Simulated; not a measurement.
# SrTe2H2, a composed functional: a self-consistent calculation at fixed positions

Program: an electronic-structure code (development build), plane waves with its own PAW datasets. The cell is a known structure type with other elements put in, then strained and with its atoms displaced. It was generated, and needn't be a real material.

## Input

Lengths are in Å, energies in eV and positions fractional. Keys for the starting density, mixing and convergence are left out.

```yaml
crystal:
  lattice:
    - [2.290674, 3.959007, -0.003967]
    - [-2.298523, 3.963539, 0.001448]
    - [-0.007369, -0.001979, 6.212795]
  atoms:
    - { symbol: Sr, position: [0.00177, 0.996036, 0.997918] }
    - { symbol: Te, position: [0.32631, 0.338035, 0.234736] }
    - { symbol: Te, position: [0.667426, 0.672123, 0.763011] }
    - { symbol: H, position: [0.337434, 0.327746, 0.427369] }
    - { symbol: H, position: [0.66752, 0.671538, 0.572101] }
kpoints:
  mp_grid: { grid: [5, 5, 3], shift: [0.0, 0.0, 0.5] }
magnetization:
  spin_polarized: false
scf:
  occupations: { method: fermi_dirac }
  lower_state_search: "off"
hamiltonian:
  pseudopotentials: { kind: paw }
  xc: { exchange: pbe, correlation: pbe }
basis:
  ecutwfc: 420
```

## Result

- Free energy: -17529.2821 eV per cell, -3505.8564 eV per atom (its zero depends on the PAW datasets)
- Energy extrapolated to zero smearing: -17529.2821 eV per cell
- Valence electrons: 44
- k-points at the start of the run: 38
- Spin: not polarised

Electrons near each atom are the smooth valence density's integral over a sphere (radii in Å: Sr 1.40, Te 1.40, H 0.66). The spheres may overlap, only waves up to 11 Å⁻¹ are summed, and the values aren't ionic charges.

| Atom | Electrons |
|---|---|
| Sr 1 | 8.21 |
| Te 2 | 14.84 |
| Te 3 | 14.85 |
| H 4 | 1.17 |
| H 5 | 1.19 |

Long-wave Fourier components of the smooth valence density, as its integral over the cell times exp(-iG·r), in electrons:

| h k l | d, Å | Re | Im |
|---|---|---|---|
| 0 0 1 | 6.213 | 8.90 | 0.12 |
| 0 1 0 | 3.974 | -6.16 | 0.52 |
| 1 0 0 | 3.968 | -5.77 | -0.27 |
| 1 1 0 | 3.961 | -6.81 | 0.24 |
| 0 1 1 | 3.351 | -13.5 | 0.67 |
| 1 0 -1 | 3.348 | 23.6 | 0.08 |
| 0 1 -1 | 3.345 | 23.3 | -0.60 |
| 1 1 -1 | 3.341 | -13.1 | 0.36 |
| 1 0 1 | 3.340 | -13.6 | -0.50 |
| 1 1 1 | 3.339 | 23.0 | 0.04 |
| 0 0 2 | 3.106 | -13.7 | -0.14 |
| 0 1 2 | 2.450 | 9.15 | 0.09 |
| 1 0 -2 | 2.449 | 12.2 | -0.05 |
| 0 1 -2 | 2.446 | 12.4 | -0.47 |

This state isn't known to be the ground state.
